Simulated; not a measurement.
# KRbS6Nb2, PBE: a self-consistent calculation at fixed positions

Program: an electronic-structure code (development build), plane waves with its own PAW datasets. The cell is a crystal's, with a point defect. It was generated, and needn't be a real material.

## Input

Lengths are in Å, energies in eV and positions fractional. Keys for the starting density, mixing and convergence are left out.

```yaml
crystal:
  lattice:
    - [6.849931, -0.012922, -0.00755]
    - [-3.436157, 5.928618, 0.059339]
    - [-0.006455, 0.054856, 5.816037]
  atoms:
    - { symbol: K, position: [0.673354, 0.304203, 0.225885] }
    - { symbol: Rb, position: [0.329094, 0.6606, 0.749813] }
    - { symbol: S, position: [0.147643, 0.812155, 0.250635] }
    - { symbol: S, position: [0.329815, 0.161695, 0.756494] }
    - { symbol: S, position: [0.140407, 0.329339, 0.259343] }
    - { symbol: S, position: [0.82213, 0.156944, 0.740724] }
    - { symbol: S, position: [0.669619, 0.852234, 0.230705] }
    - { symbol: S, position: [0.818589, 0.638057, 0.751723] }
    - { symbol: Nb, position: [0.99662, 0.979484, 0.520209] }
    - { symbol: Nb, position: [0.998644, 0.992155, 0.989398] }
kpoints:
  mp_grid: { grid: [3, 3, 3], shift: [0.0, 0.0, 0.0] }
magnetization:
  spin_polarized: false
scf:
  occupations: { method: fermi_dirac }
  lower_state_search: "off"
hamiltonian:
  pseudopotentials: { kind: paw }
  xc: pbe
basis:
  ecutwfc: 420
```

## Result

- Free energy: -19331.7833 eV per cell, -1933.1783 eV per atom (its zero depends on the PAW datasets)
- Energy extrapolated to zero smearing: -19331.7088 eV per cell
- Valence electrons: 80
- k-points at the start of the run: 14
- Spin: not polarised

Electrons near each atom are the smooth valence density's integral over a sphere (radii in Å: K 1.40, Rb 1.40, S 1.32, Nb 1.40). The spheres may overlap, only waves up to 11 Å⁻¹ are summed, and the values aren't ionic charges.

| Atom | Electrons |
|---|---|
| K 1 | 7.83 |
| Rb 2 | 7.47 |
| S 3 | 5.35 |
| S 4 | 5.42 |
| S 5 | 5.27 |
| S 6 | 5.35 |
| S 7 | 5.34 |
| S 8 | 5.34 |
| Nb 9 | 11.44 |
| Nb 10 | 11.48 |

Long-wave Fourier components of the smooth valence density, as its integral over the cell times exp(-iG·r), in electrons:

| h k l | d, Å | Re | Im |
|---|---|---|---|
| 1 -1 0 | 5.939 | 16.1 | -0.47 |
| 0 1 0 | 5.921 | 19.5 | 0.54 |
| 1 0 0 | 5.920 | 20.0 | 1.82 |
| 0 0 1 | 5.815 | 1.43 | 1.74 |
| 0 1 1 | 4.189 | -3.93 | -0.45 |
| 1 -1 -1 | 4.179 | 1.83 | -4.02 |
| 1 0 1 | 4.164 | 3.24 | 1.49 |
| 1 0 -1 | 4.133 | -5.10 | 0.62 |
| 1 -1 1 | 4.132 | -2.26 | 3.47 |
| 0 1 -1 | 4.111 | 4.17 | -1.46 |
| 1 -2 0 | 3.426 | 18.6 | -3.28 |
| 2 -1 0 | 3.425 | 18.9 | -2.27 |
| 1 1 0 | 3.415 | 19.1 | 2.69 |
| 1 -2 -1 | 2.974 | 3.20 | -0.28 |

This state isn't known to be the ground state.
